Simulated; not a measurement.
# TmCl2, r2SCAN +U with spin-orbit coupling: a self-consistent calculation at fixed positions

Program: an electronic-structure code (development build), plane waves with its own PAW datasets. The cell is a known structure type with other elements put in, at an estimated volume, with no exact symmetry. It was generated, and needn't be a real material.

## Input

Lengths are in Å, energies in eV and positions fractional. Keys for the starting density, mixing and convergence are left out.

```yaml
crystal:
  lattice:
    - [0.0, 3.23135104, 3.23135104]
    - [3.23135104, 0.0, 3.23135104]
    - [3.23135104, 3.23135104, 0.0]
  atoms:
    - { symbol: Tm, position: [0.986762387, 0.990892242, 0.006131637] }
    - { symbol: Cl, position: [0.248000086, 0.247113015, 0.256120276] }
    - { symbol: Cl, position: [0.737269136, 0.774419659, 0.758939405] }
kpoints:
  mp_grid: { grid: [5, 5, 5], shift: [0.0, 0.0, 0.0] }
magnetization:
  noncollinear: true
  spin_orbit: true
scf:
  occupations: { method: fermi_dirac, width: 0.0476 }
hamiltonian:
  pseudopotentials: { kind: paw_fr }
  xc: r2scan
  hubbard:
    projectors: all-electron-ortho-atomic
    sites: [{ species: Tm, l: f, u_eff: 6.59 }]
basis:
  ecutwfc: 500
```

## Result

- Free energy: -15071.2514 eV per cell, -5023.7505 eV per atom (its zero depends on the PAW datasets)
- Energy extrapolated to zero smearing: -15071.2177 eV per cell
- Valence electrons: 37
- k-points at the start of the run: 63
- Spin: spinor wavefunctions, with every site's spin moment under 0.01 μB

Electrons near each atom are the smooth valence density's integral over a sphere (radii in Å: Tm 1.40, Cl 1.28). The spheres may overlap, only waves up to 11 Å⁻¹ are summed, and the values aren't ionic charges.

| Atom | Electrons |
|---|---|
| Tm 1 | 20.88 |
| Cl 2 | 6.35 |
| Cl 3 | 6.35 |

Eigenvalues of the Hubbard occupation matrices (spin and orbital together):

- Tm 1 4f: 0.48 0.48 1.00 1.00 1.00 1.00 1.00 1.00 1.00 1.00 1.00 1.00 1.00 1.00

Long-wave Fourier components of the smooth valence density, as its integral over the cell times exp(-iG·r), in electrons:

| h k l | d, Å | Re | Im |
|---|---|---|---|
| 0 1 0 | 3.731 | 18.4 | 0.96 |
| 1 0 0 | 3.731 | 17.3 | 1.45 |
| 1 1 1 | 3.731 | 17.0 | 1.83 |
| 0 0 1 | 3.731 | 17.7 | -0.69 |
| 0 1 1 | 3.231 | 8.78 | 1.22 |
| 1 0 1 | 3.231 | 8.68 | 0.75 |
| 1 1 0 | 3.231 | 8.55 | 2.50 |
| 1 1 2 | 2.285 | 17.4 | 0.35 |
| 1 2 1 | 2.285 | 17.2 | 1.54 |
| 1 -1 0 | 2.285 | 17.4 | 0.82 |
| 2 1 1 | 2.285 | 17.3 | 2.34 |
| 0 1 -1 | 2.285 | 17.4 | 1.19 |
| 1 0 -1 | 2.285 | 17.4 | 2.01 |
| 0 1 2 | 1.949 | 11.2 | -0.18 |

A later search on this cell and these settings reached a state 711 meV per atom lower, so the state above isn't the ground state. An open f shell has many self-consistent states, and a run often ends in a higher one.
